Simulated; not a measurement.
# Na4Mg2Pb2BaHSiGa, r2SCAN: a self-consistent calculation at fixed positions

Program: an electronic-structure code (development build), plane waves with its own PAW datasets. The cell is a stack of two films. It was generated, and needn't be a real material.

## Input

Lengths are in Å, energies in eV and positions fractional. Keys for the starting density, mixing and convergence are left out.

```yaml
crystal:
  lattice:
    - [4.810904, 0.103761, 0.021938]
    - [-2.49531, -4.041018, -0.03123]
    - [0.080375, 0.085717, 17.176596]
  atoms:
    - { symbol: Na, position: [0.941502, 0.219937, 0.053799] }
    - { symbol: Na, position: [0.574877, 0.514337, 0.409155] }
    - { symbol: Na, position: [0.932789, 0.190973, 0.294418] }
    - { symbol: Na, position: [0.594612, 0.497301, 0.647708] }
    - { symbol: Mg, position: [0.254733, 0.872882, 0.536136] }
    - { symbol: Mg, position: [0.24528, 0.85089, 0.185957] }
    - { symbol: Pb, position: [0.923717, 0.182327, 0.529353] }
    - { symbol: Pb, position: [0.58635, 0.51238, 0.176597] }
    - { symbol: Ba, position: [0.132107, 0.281128, 0.817486] }
    - { symbol: H, position: [0.455299, 0.945285, 0.782042] }
    - { symbol: Si, position: [0.780029, 0.629169, 0.928958] }
    - { symbol: Ga, position: [0.451647, 0.954608, 0.948638] }
kpoints:
  mp_grid: { grid: [5, 5, 1], shift: [0.0, 0.0, 0.0] }
magnetization:
  spin_polarized: false
scf:
  occupations: { method: gaussian, width: 0.0215 }
  lower_state_search: "off"
hamiltonian:
  pseudopotentials: { kind: paw }
  xc: r2scan
basis:
  ecutwfc: 500
```

## Result

- Free energy: -44059.4526 eV per cell, -3671.6211 eV per atom (its zero depends on the PAW datasets)
- Energy extrapolated to zero smearing: -44059.4517 eV per cell
- Valence electrons: 112
- k-points at the start of the run: 13
- Spin: not polarised

Electrons near each atom are the smooth valence density's integral over a sphere (radii in Å: Na 1.40, Mg 1.40, Pb 1.40, Ba 1.40, H 0.66, Si 1.40, Ga 1.40). The spheres may overlap, only waves up to 11 Å⁻¹ are summed, and the values aren't ionic charges.

| Atom | Electrons |
|---|---|
| Na 1 | 8.28 |
| Na 2 | 8.21 |
| Na 3 | 8.24 |
| Na 4 | 8.21 |
| Mg 5 | 9.00 |
| Mg 6 | 9.01 |
| Pb 7 | 12.25 |
| Pb 8 | 12.23 |
| Ba 9 | 7.37 |
| H 10 | 0.59 |
| Si 11 | 3.03 |
| Ga 12 | 11.83 |

Long-wave Fourier components of the smooth valence density, as its integral over the cell times exp(-iG·r), in electrons:

| h k l | d, Å | Re | Im |
|---|---|---|---|
| 0 0 1 | 17.175 | -0.16 | -10.3 |
| 0 0 2 | 8.588 | 12.3 | -10.2 |
| 0 0 3 | 5.725 | -17.9 | 20.0 |
| 0 0 4 | 4.294 | 5.63 | 6.29 |
| 1 -1 0 | 4.199 | 0.37 | 5.38 |
| 1 -1 1 | 4.091 | -11.4 | -1.14 |
| 1 -1 -1 | 4.067 | -9.74 | 3.96 |
| 1 0 0 | 4.039 | -5.70 | 1.58 |
| 0 1 0 | 3.986 | 2.48 | -9.88 |
| 1 0 1 | 3.934 | -1.54 | -5.95 |
| 1 0 -1 | 3.929 | -9.97 | -1.83 |
| 0 1 -1 | 3.891 | 6.40 | -1.31 |
| 0 1 1 | 3.875 | 8.33 | 6.39 |
| 1 -1 2 | 3.792 | -22.6 | 3.66 |

This state isn't known to be the ground state.
